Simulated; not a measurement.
# Ba2FeMoO6, r2SCAN with spin-orbit coupling: a self-consistent calculation at fixed positions

Program: an electronic-structure code (development build), plane waves with its own PAW datasets. The cell matches entry 1533033 of the Crystallography Open Database, at 0.976 times its volume per atom.

## Input

Lengths are in Å, energies in eV and positions fractional. Keys for the starting density, mixing and convergence are left out.

```yaml
crystal:
  lattice:
    - [0.0, 4.002291, 4.002291]
    - [4.002291, 0.0, 4.002291]
    - [4.002291, 4.002291, 0.0]
  atoms:
    - { symbol: Ba, position: [0.25, 0.25, 0.25] }
    - { symbol: Ba, position: [0.75, 0.75, 0.75] }
    - { symbol: Fe, position: [0.5, 0.5, 0.5] }
    - { symbol: Mo, position: [0.0, 0.0, 0.0] }
    - { symbol: O, position: [0.7568, 0.2432, 0.2432] }
    - { symbol: O, position: [0.2432, 0.7568, 0.2432] }
    - { symbol: O, position: [0.2432, 0.7568, 0.7568] }
    - { symbol: O, position: [0.7568, 0.2432, 0.7568] }
    - { symbol: O, position: [0.2432, 0.2432, 0.7568] }
    - { symbol: O, position: [0.7568, 0.7568, 0.2432] }
kpoints:
  mp_grid: { grid: [4, 4, 4], shift: [0.0, 0.0, 0.0] }
magnetization:
  noncollinear: true
  spin_orbit: true
scf:
  occupations: { method: fermi_dirac }
hamiltonian:
  pseudopotentials: { kind: paw_fr }
  xc: r2scan
basis:
  ecutwfc: 500
```

## Result

- Free energy: -24768.8451 eV per cell, -2476.8845 eV per atom (its zero depends on the PAW datasets)
- Energy extrapolated to zero smearing: -24768.8423 eV per cell
- Valence electrons: 86
- k-points at the start of the run: 8
- Spin: spinor wavefunctions, with every site's spin moment under 0.01 μB

Electrons near each atom are the smooth valence density's integral over a sphere (radii in Å: Ba 1.40, Fe 1.40, Mo 1.40, O 0.95). The spheres may overlap, only waves up to 11 Å⁻¹ are summed, and the values aren't ionic charges.

| Atom | Electrons |
|---|---|
| Ba 1 | 7.41 |
| Ba 2 | 7.41 |
| Fe 3 | 15.85 |
| Mo 4 | 13.51 |
| O 5 | 5.74 |
| O 6 | 5.74 |
| O 7 | 5.74 |
| O 8 | 5.74 |
| O 9 | 5.74 |
| O 10 | 5.74 |

Long-wave Fourier components of the smooth valence density, as its integral over the cell times exp(-iG·r), in electrons:

| h k l | d, Å | Re | Im |
|---|---|---|---|
| 0 0 1 | 4.621 | -1.83 | 0.00 |
| 0 1 0 | 4.621 | -1.83 | 0.00 |
| 1 0 0 | 4.621 | -1.83 | 0.00 |
| 1 1 1 | 4.621 | -1.83 | 0.00 |
| 0 1 1 | 4.002 | 22.3 | 0.00 |
| 1 0 1 | 4.002 | 22.3 | 0.00 |
| 1 1 0 | 4.002 | 22.3 | 0.00 |
| 0 1 -1 | 2.830 | 15.5 | 0.00 |
| 1 0 -1 | 2.830 | 15.5 | 0.00 |
| 1 1 2 | 2.830 | 15.5 | 0.00 |
| 1 2 1 | 2.830 | 15.5 | 0.00 |
| 1 -1 0 | 2.830 | 15.5 | 0.00 |
| 2 1 1 | 2.830 | 15.5 | 0.00 |
| 1 1 -1 | 2.413 | -4.43 | 0.00 |

A later search on this cell and these settings reached a state 126 meV per atom lower, so the state above isn't the ground state.
